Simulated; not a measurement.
# B3BiO6, PBEsol: a self-consistent calculation at fixed positions

Program: an electronic-structure code (development build), plane waves with its own PAW datasets. The cell matches entry 2018871 of the Crystallography Open Database, at 0.998 times its volume per atom.

## Input

Lengths are in Å, energies in eV and positions fractional. Keys for the starting density, mixing and convergence are left out.

```yaml
crystal:
  lattice:
    - [3.555065, 2.49444, 0.0]
    - [3.555065, -2.49444, 0.0]
    - [1.750874, 0.0, -6.262479]
  atoms:
    - { symbol: B, position: [0.709, 0.291, 0.5] }
    - { symbol: B, position: [0.308, 0.196, 0.306] }
    - { symbol: B, position: [0.804, 0.692, 0.694] }
    - { symbol: Bi, position: [0.0, 0.0, 0.0] }
    - { symbol: O, position: [0.395, 0.313, 0.451] }
    - { symbol: O, position: [0.687, 0.605, 0.549] }
    - { symbol: O, position: [0.498, 0.086, 0.124] }
    - { symbol: O, position: [0.914, 0.502, 0.876] }
    - { symbol: O, position: [0.793, 0.023, 0.684] }
    - { symbol: O, position: [0.977, 0.207, 0.316] }
kpoints:
  mp_grid: { grid: [5, 5, 3], shift: [0.5, 0.5, 0.0] }
magnetization:
  spin_polarized: false
scf:
  occupations: { method: cold, width: 0.0542 }
  lower_state_search: "off"
hamiltonian:
  pseudopotentials: { kind: paw }
  xc: pbesol
basis:
  ecutwfc: 420
```

## Result

- Free energy: -16071.6832 eV per cell, -1607.1683 eV per atom (its zero depends on the PAW datasets)
- Energy extrapolated to zero smearing: -16071.6832 eV per cell
- Valence electrons: 60
- k-points at the start of the run: 24
- Spin: not polarised

Electrons near each atom are the smooth valence density's integral over a sphere (radii in Å: B 1.15, Bi 1.40, O 0.95). The spheres may overlap, only waves up to 11 Å⁻¹ are summed, and the values aren't ionic charges.

| Atom | Electrons |
|---|---|
| B 1 | 5.16 |
| B 2 | 5.40 |
| B 3 | 5.40 |
| Bi 4 | 12.78 |
| O 5 | 6.03 |
| O 6 | 6.03 |
| O 7 | 5.89 |
| O 8 | 5.89 |
| O 9 | 5.96 |
| O 10 | 5.96 |

Long-wave Fourier components of the smooth valence density, as its integral over the cell times exp(-iG·r), in electrons:

| h k l | d, Å | Re | Im |
|---|---|---|---|
| 0 0 1 | 6.263 | 1.18 | 0.00 |
| 0 1 0 | 4.032 | 9.14 | -11.5 |
| 1 0 0 | 4.032 | 9.14 | 11.5 |
| 0 1 1 | 3.665 | 1.73 | -1.46 |
| 1 0 1 | 3.665 | 1.73 | 1.46 |
| 1 1 0 | 3.424 | 0.37 | 0.00 |
| 1 1 1 | 3.416 | 1.53 | 0.00 |
| 1 0 -1 | 3.169 | 20.5 | -7.46 |
| 0 1 -1 | 3.169 | 20.5 | 7.46 |
| 0 0 2 | 3.131 | 9.00 | 0.00 |
| 1 1 -1 | 2.712 | 3.91 | 0.00 |
| 1 1 2 | 2.701 | 10.3 | 0.00 |
| 0 1 2 | 2.688 | 4.36 | -7.33 |
| 1 0 2 | 2.688 | 4.36 | 7.33 |

This state isn't known to be the ground state.
